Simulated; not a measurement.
# F2Mn2Yb, PBE +U: a self-consistent calculation at fixed positions

Program: an electronic-structure code (development build), plane waves with its own PAW datasets. The cell is a known structure type with other elements put in, at an estimated volume. It was generated, and needn't be a real material.

## Input

Lengths are in Å, energies in eV and positions fractional. Keys for the starting density, mixing and convergence are left out.

```yaml
crystal:
  lattice:
    - [1.932562, 3.347292, 0.0]
    - [-1.932562, 3.347292, 0.0]
    - [0.0, 0.0, 6.369314]
  atoms:
    - { symbol: F, position: [0.3333, 0.3334, 0.26] }
    - { symbol: F, position: [0.6667, 0.6666, 0.74] }
    - { symbol: Mn, position: [0.3333, 0.3334, 0.62] }
    - { symbol: Mn, position: [0.6667, 0.6666, 0.38] }
    - { symbol: Yb, position: [0.0, 0.0, 0.0] }
kpoints:
  mp_grid: { grid: [5, 5, 3], shift: [0.0, 0.0, 0.0] }
magnetization:
  spin_polarized: false
scf:
  occupations: { method: fermi_dirac }
hamiltonian:
  pseudopotentials: { kind: paw }
  xc: pbe
  hubbard:
    projectors: all-electron-ortho-atomic
    sites:
      - { species: Mn, l: d, u_eff: 3.3 }
      - { species: Yb, l: f, u_eff: 4.48 }
basis:
  ecutwfc: 420
```

## Result

- Free energy: -23199.1762 eV per cell, -4639.8352 eV per atom (its zero depends on the PAW datasets)
- Energy extrapolated to zero smearing: -23199.1437 eV per cell
- Valence electrons: 68
- k-points at the start of the run: 24
- Spin: not polarised

Electrons near each atom are the smooth valence density's integral over a sphere (radii in Å: F 0.96, Mn 1.40, Yb 1.40). The spheres may overlap, only waves up to 11 Å⁻¹ are summed, and the values aren't ionic charges.

| Atom | Electrons |
|---|---|
| F 1 | 6.66 |
| F 2 | 6.66 |
| Mn 3 | 14.11 |
| Mn 4 | 14.11 |
| Yb 5 | 22.02 |

Eigenvalues of the Hubbard occupation matrices (for one spin):

- Mn 3 3d: 0.08 0.08 0.86 0.95 0.95
- Mn 4 3d: 0.08 0.08 0.86 0.95 0.95
- Yb 5 4f: 0.99 1.00 1.00 1.00 1.00 1.00 1.00

Long-wave Fourier components of the smooth valence density, as its integral over the cell times exp(-iG·r), in electrons:

| h k l | d, Å | Re | Im |
|---|---|---|---|
| 0 0 1 | 6.369 | 0.84 | 0.00 |
| 0 1 0 | 3.347 | 0.79 | 0.00 |
| 1 0 0 | 3.347 | 0.81 | 0.00 |
| 1 1 0 | 3.347 | 0.81 | 0.00 |
| 0 0 2 | 3.185 | 7.39 | 0.00 |
| 0 1 1 | 2.963 | 27.2 | 0.00 |
| 0 1 -1 | 2.963 | 21.2 | 0.00 |
| 1 0 1 | 2.963 | 27.2 | 0.00 |
| 1 0 -1 | 2.963 | 21.2 | 0.00 |
| 1 1 1 | 2.963 | 21.2 | 0.00 |
| 1 1 -1 | 2.963 | 27.2 | 0.00 |
| 0 1 2 | 2.307 | 3.82 | 0.00 |
| 0 1 -2 | 2.307 | 31.7 | 0.00 |
| 1 0 2 | 2.307 | 3.81 | 0.00 |

This state isn't known to be the ground state.
